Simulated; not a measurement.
# PrO3Co, PBE: a self-consistent calculation at fixed positions

Program: an electronic-structure code (development build), plane waves with its own PAW datasets. The cell matches entry 4124853 of the Crystallography Open Database, at 1.031 times its volume per atom.

## Input

Lengths are in Å, energies in eV and positions fractional. Keys for the starting density, mixing and convergence are left out.

```yaml
crystal:
  lattice:
    - [3.818309, 0.0, 0.0]
    - [0.0, 3.818309, 0.0]
    - [0.0, 0.0, 3.818309]
  atoms:
    - { symbol: Pr, position: [0.0, 0.0, 0.0] }
    - { symbol: O, position: [0.5, 0.5, 0.0] }
    - { symbol: O, position: [0.0, 0.5, 0.5] }
    - { symbol: O, position: [0.5, 0.0, 0.5] }
    - { symbol: Co, position: [0.5, 0.5, 0.5] }
kpoints:
  mp_grid: { grid: [5, 5, 5], shift: [0.0, 0.0, 0.0] }
magnetization:
  spin_polarized: false
scf:
  occupations: { method: fermi_dirac }
  lower_state_search: "off"
hamiltonian:
  pseudopotentials: { kind: paw }
  xc: pbe
basis:
  ecutwfc: 420
```

## Result

- Free energy: -13765.6458 eV per cell, -2753.1292 eV per atom (its zero depends on the PAW datasets)
- Energy extrapolated to zero smearing: -13765.4056 eV per cell
- Valence electrons: 48
- k-points at the start of the run: 10
- Spin: not polarised

Electrons near each atom are the smooth valence density's integral over a sphere (radii in Å: Pr 1.40, O 0.95, Co 1.39). The spheres may overlap, only waves up to 11 Å⁻¹ are summed, and the values aren't ionic charges.

| Atom | Electrons |
|---|---|
| Pr 1 | 10.28 |
| O 2 | 5.68 |
| O 3 | 5.68 |
| O 4 | 5.68 |
| Co 5 | 17.92 |

Long-wave Fourier components of the smooth valence density, as the integral over the cell of the density times exp(-iG·r), in electrons:

| h k l | d, Å | Re | Im |
|---|---|---|---|
| 0 0 1 | 3.818 | -11.5 | 0.00 |
| 0 1 0 | 3.818 | -11.5 | 0.00 |
| 1 0 0 | 3.818 | -11.5 | 0.00 |
| 0 1 1 | 2.700 | 12.4 | 0.00 |
| 0 1 -1 | 2.700 | 12.4 | 0.00 |
| 1 0 1 | 2.700 | 12.4 | 0.00 |
| 1 0 -1 | 2.700 | 12.4 | 0.00 |
| 1 1 0 | 2.700 | 12.4 | 0.00 |
| 1 -1 0 | 2.700 | 12.4 | 0.00 |
| 1 1 1 | 2.204 | 3.05 | 0.00 |
| 1 1 -1 | 2.204 | 3.05 | 0.00 |
| 1 -1 1 | 2.204 | 3.05 | 0.00 |
| 1 -1 -1 | 2.204 | 3.05 | 0.00 |
| 0 0 2 | 1.909 | 19.6 | 0.00 |

This state isn't known to be the ground state. Spin polarisation was switched off, and a magnetic state may lie much lower.
